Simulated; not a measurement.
# Sb2Ag2Mg2, PBE: a self-consistent calculation at fixed positions

Program: an electronic-structure code (development build), plane waves with its own PAW datasets. The cell is strained, with displaced atoms. It was generated, and needn't be a real material.

## Input

Lengths are in Å, energies in eV and positions fractional. Keys for the starting density, mixing and convergence are left out.

```yaml
crystal:
  lattice:
    - [4.667614, 0.037082, -0.018157]
    - [0.037082, 4.486731, 0.004417]
    - [-0.028303, 0.006885, 6.963301]
  atoms:
    - { symbol: Sb, position: [0.223029, 0.23706, 0.721938] }
    - { symbol: Sb, position: [0.750664, 0.745944, 0.27447] }
    - { symbol: Ag, position: [0.761946, 0.223475, 0.997779] }
    - { symbol: Ag, position: [0.241884, 0.720547, 0.986731] }
    - { symbol: Mg, position: [0.231848, 0.25124, 0.342469] }
    - { symbol: Mg, position: [0.751101, 0.735626, 0.656045] }
kpoints:
  mp_grid: { grid: [4, 4, 3], shift: [0.5, 0.5, 0.5] }
magnetization:
  spin_polarized: false
scf:
  occupations: { method: fermi_dirac }
  lower_state_search: "off"
hamiltonian:
  pseudopotentials: { kind: paw }
  xc: pbe
basis:
  ecutwfc: 420
```

## Result

- Free energy: -31998.5543 eV per cell, -5333.0924 eV per atom (its zero depends on the PAW datasets)
- Energy extrapolated to zero smearing: -31998.5431 eV per cell
- Valence electrons: 88
- k-points at the start of the run: 24
- Spin: not polarised

Electrons near each atom are the smooth valence density's integral over a sphere (radii in Å: Sb 1.40, Ag 1.40, Mg 1.40). The spheres may overlap, only waves up to 11 Å⁻¹ are summed, and the values aren't ionic charges.

| Atom | Electrons |
|---|---|
| Sb 1 | 13.17 |
| Sb 2 | 13.15 |
| Ag 3 | 17.98 |
| Ag 4 | 17.97 |
| Mg 5 | 8.77 |
| Mg 6 | 8.78 |

Long-wave Fourier components of the smooth valence density, as the integral over the cell of the density times exp(-iG·r), in electrons:

| h k l | d, Å | Re | Im |
|---|---|---|---|
| 0 0 1 | 6.963 | 20.4 | 1.60 |
| 1 0 0 | 4.667 | 5.06 | 0.20 |
| 0 1 0 | 4.486 | -0.45 | -0.05 |
| 1 0 -1 | 3.891 | -8.11 | -0.97 |
| 1 0 1 | 3.863 | 10.0 | 1.26 |
| 0 1 1 | 3.775 | 6.97 | 0.49 |
| 0 1 -1 | 3.768 | -6.85 | -0.31 |
| 0 0 2 | 3.482 | 3.01 | 2.23 |
| 1 1 0 | 3.261 | -6.85 | 0.42 |
| 1 -1 0 | 3.208 | 7.09 | 5.68 |
| 1 1 -1 | 2.958 | 33.6 | 3.70 |
| 1 1 1 | 2.949 | 36.6 | 6.70 |
| 1 -1 -1 | 2.922 | -34.9 | 5.71 |
| 1 -1 1 | 2.906 | -34.5 | 3.16 |

This state isn't known to be the ground state.
